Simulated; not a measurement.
# Ge2Y2Se2, PBE: a self-consistent calculation at fixed positions

Program: an electronic-structure code (development build), plane waves with its own PAW datasets. The cell is a known structure type with other elements put in, then strained and with its atoms displaced. It was generated, and needn't be a real material.

## Input

Lengths are in Å, energies in eV and positions fractional. Keys for the starting density, mixing and convergence are left out.

```yaml
crystal:
  lattice:
    - [0.087636, 3.80637, -0.046835]
    - [3.86626, 0.087636, -0.135353]
    - [2.271268, 2.048844, -8.954944]
  atoms:
    - { symbol: Ge, position: [0.484751, 0.007243, 0.004507] }
    - { symbol: Ge, position: [0.009298, 0.479651, 0.01021] }
    - { symbol: "Y", position: [0.176578, 0.166266, 0.711873] }
    - { symbol: "Y", position: [0.856609, 0.892992, 0.288889] }
    - { symbol: Se, position: [0.323129, 0.224308, 0.389704] }
    - { symbol: Se, position: [0.703816, 0.676541, 0.620002] }
kpoints:
  mp_grid: { grid: [5, 5, 2], shift: [0.0, 0.5, 0.0] }
magnetization:
  spin_polarized: false
scf:
  occupations: { method: fermi_dirac }
  lower_state_search: "off"
hamiltonian:
  pseudopotentials: { kind: paw }
  xc: pbe
basis:
  ecutwfc: 420
```

## Result

- Free energy: -27231.7369 eV per cell, -4538.6228 eV per atom (its zero depends on the PAW datasets)
- Energy extrapolated to zero smearing: -27231.7083 eV per cell
- Valence electrons: 82
- k-points at the start of the run: 26
- Spin: not polarised

Electrons near each atom are the smooth valence density's integral over a sphere (radii in Å: Ge 1.40, Y 1.40, Se 1.40). The spheres may overlap, only waves up to 11 Å⁻¹ are summed, and the values aren't ionic charges.

| Atom | Electrons |
|---|---|
| Ge 1 | 12.90 |
| Ge 2 | 12.92 |
| Y 3 | 8.93 |
| Y 4 | 9.03 |
| Se 5 | 15.28 |
| Se 6 | 15.25 |

Long-wave Fourier components of the smooth valence density, as its integral over the cell times exp(-iG·r), in electrons:

| h k l | d, Å | Re | Im |
|---|---|---|---|
| 0 0 1 | 8.847 | -1.00 | -0.53 |
| 0 0 2 | 4.423 | 13.0 | -2.25 |
| 0 1 1 | 3.822 | -5.53 | -6.75 |
| 1 0 1 | 3.734 | 0.51 | -2.08 |
| 0 1 0 | 3.716 | 4.89 | -4.62 |
| 1 0 0 | 3.702 | -2.09 | -1.61 |
| 0 1 2 | 3.332 | 11.0 | 6.68 |
| 1 0 2 | 3.228 | 9.98 | -4.15 |
| 1 0 -1 | 3.165 | 9.75 | -1.19 |
| 0 1 -1 | 3.133 | 6.84 | 5.59 |
| 0 0 3 | 2.949 | 37.7 | -3.79 |
| 1 1 1 | 2.770 | 10.6 | 0.96 |
| 0 1 3 | 2.700 | -19.0 | -4.39 |
| 1 1 2 | 2.693 | -31.9 | -0.99 |

This state isn't known to be the ground state.
